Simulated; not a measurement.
# Te2SbAg, PBE with spin-orbit coupling: a self-consistent calculation at fixed positions

Program: an electronic-structure code (development build), plane waves with its own PAW datasets. The cell is a known structure type with other elements put in, then strained and with its atoms displaced. It was generated, and needn't be a real material.

## Input

Lengths are in Å, energies in eV and positions fractional. Keys for the starting density, mixing and convergence are left out.

```yaml
crystal:
  lattice:
    - [2.089933, 3.562646, -0.04487]
    - [-2.116524, 3.577999, -0.050719]
    - [0.019131, -2.47709, 7.37754]
  atoms:
    - { symbol: Te, position: [0.214923, 0.281236, 0.733828] }
    - { symbol: Te, position: [0.745369, 0.755257, 0.267396] }
    - { symbol: Sb, position: [0.499272, 0.493592, 0.494367] }
    - { symbol: Ag, position: [0.010392, 0.99547, 0.02743] }
kpoints:
  mp_grid: { grid: [5, 5, 3], shift: [0.5, 0.0, 0.5] }
magnetization:
  noncollinear: true
  spin_orbit: true
scf:
  occupations: { method: fermi_dirac }
hamiltonian:
  pseudopotentials: { kind: paw_fr }
  xc: pbe
basis:
  ecutwfc: 420
```

## Result

- Free energy: -28045.0621 eV per cell, -7011.2655 eV per atom (its zero depends on the PAW datasets)
- Energy extrapolated to zero smearing: -28045.0464 eV per cell
- Valence electrons: 66
- k-points at the start of the run: 38
- Spin: spinor wavefunctions, with every site's spin moment under 0.01 μB

Electrons near each atom are the smooth valence density's integral over a sphere (radii in Å: Te 1.40, Sb 1.40, Ag 1.40). The spheres may overlap, only waves up to 11 Å⁻¹ are summed, and the values aren't ionic charges.

| Atom | Electrons |
|---|---|
| Te 1 | 14.10 |
| Te 2 | 14.15 |
| Sb 3 | 13.06 |
| Ag 4 | 17.90 |

Long-wave Fourier components of the smooth valence density, as the integral over the cell of the density times exp(-iG·r), in electrons:

| h k l | d, Å | Re | Im |
|---|---|---|---|
| 0 0 1 | 7.344 | 0.91 | -3.46 |
| 0 0 2 | 3.672 | 2.21 | -3.97 |
| 0 1 0 | 3.578 | 2.32 | 0.23 |
| 1 0 0 | 3.558 | 6.06 | -0.74 |
| 1 1 -1 | 3.538 | 5.86 | 1.83 |
| 0 1 -1 | 3.469 | 2.87 | 5.11 |
| 1 0 -1 | 3.444 | 2.74 | -1.51 |
| 1 1 0 | 3.369 | 2.66 | -0.29 |
| 1 1 -2 | 3.032 | 39.6 | 3.97 |
| 0 1 1 | 3.012 | 40.1 | -3.38 |
| 1 0 1 | 3.005 | 39.4 | -0.42 |
| 0 1 -2 | 2.826 | 7.96 | 4.13 |
| 1 0 -2 | 2.809 | 5.24 | 4.14 |
| 1 1 1 | 2.738 | 5.45 | -3.10 |

This state isn't known to be the ground state.
